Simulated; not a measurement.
# K2Se4Nb2, r2SCAN: a self-consistent calculation at fixed positions

Program: an electronic-structure code (development build), plane waves with its own PAW datasets. The cell is strained, with displaced atoms. It was generated, and needn't be a real material.

## Input

Lengths are in Å, energies in eV and positions fractional. Keys for the starting density, mixing and convergence are left out.

```yaml
crystal:
  lattice:
    - [3.591129, 0.022068, 0.029895]
    - [-1.776453, 3.005262, 0.193749]
    - [0.146383, 1.179983, 16.851271]
  atoms:
    - { symbol: K, position: [0.969573, 0.023755, 0.001153] }
    - { symbol: K, position: [0.980701, 0.977481, 0.504355] }
    - { symbol: Se, position: [0.316925, 0.662379, 0.157188] }
    - { symbol: Se, position: [0.654412, 0.34391, 0.64908] }
    - { symbol: Se, position: [0.32783, 0.659058, 0.347672] }
    - { symbol: Se, position: [0.655914, 0.392085, 0.845443] }
    - { symbol: Nb, position: [0.019599, 0.038933, 0.248614] }
    - { symbol: Nb, position: [0.070237, 0.034518, 0.755497] }
kpoints:
  mp_grid: { grid: [6, 6, 1], shift: [0.0, 0.5, 0.0] }
magnetization:
  spin_polarized: false
scf:
  occupations: { method: fermi_dirac, width: 0.0224 }
  lower_state_search: "off"
hamiltonian:
  pseudopotentials: { kind: paw }
  xc: r2scan
basis:
  ecutwfc: 500
```

## Result

- Free energy: -34131.5995 eV per cell, -4266.4499 eV per atom (its zero depends on the PAW datasets)
- Energy extrapolated to zero smearing: -34131.5995 eV per cell
- Valence electrons: 108
- k-points at the start of the run: 18
- Spin: not polarised

Electrons near each atom are the smooth valence density's integral over a sphere (radii in Å: K 1.40, Se 1.40, Nb 1.40). The spheres may overlap, only waves up to 11 Å⁻¹ are summed, and the values aren't ionic charges.

| Atom | Electrons |
|---|---|
| K 1 | 7.87 |
| K 2 | 7.89 |
| Se 3 | 15.43 |
| Se 4 | 15.23 |
| Se 5 | 15.24 |
| Se 6 | 15.43 |
| Nb 7 | 11.49 |
| Nb 8 | 11.45 |

Long-wave Fourier components of the smooth valence density, as its integral over the cell times exp(-iG·r), in electrons:

| h k l | d, Å | Re | Im |
|---|---|---|---|
| 0 0 1 | 16.728 | -0.30 | -0.17 |
| 0 0 2 | 8.364 | -28.5 | 0.03 |
| 0 0 3 | 5.576 | -2.00 | 2.02 |
| 0 0 4 | 4.182 | -8.99 | -2.03 |
| 0 0 5 | 3.346 | 5.45 | 0.21 |
| 1 0 0 | 3.094 | 1.19 | -3.79 |
| 1 0 1 | 3.090 | -28.5 | -2.61 |
| 1 -1 0 | 3.065 | 6.90 | -1.60 |
| 1 -1 -1 | 3.046 | -33.7 | -4.40 |
| 0 1 1 | 3.021 | 27.5 | -2.36 |
| 1 0 -1 | 2.997 | 29.8 | 2.71 |
| 0 1 0 | 2.994 | -3.08 | -0.57 |
| 1 0 2 | 2.986 | 4.99 | 5.93 |
| 1 -1 1 | 2.985 | 36.2 | 6.50 |

This state isn't known to be the ground state.
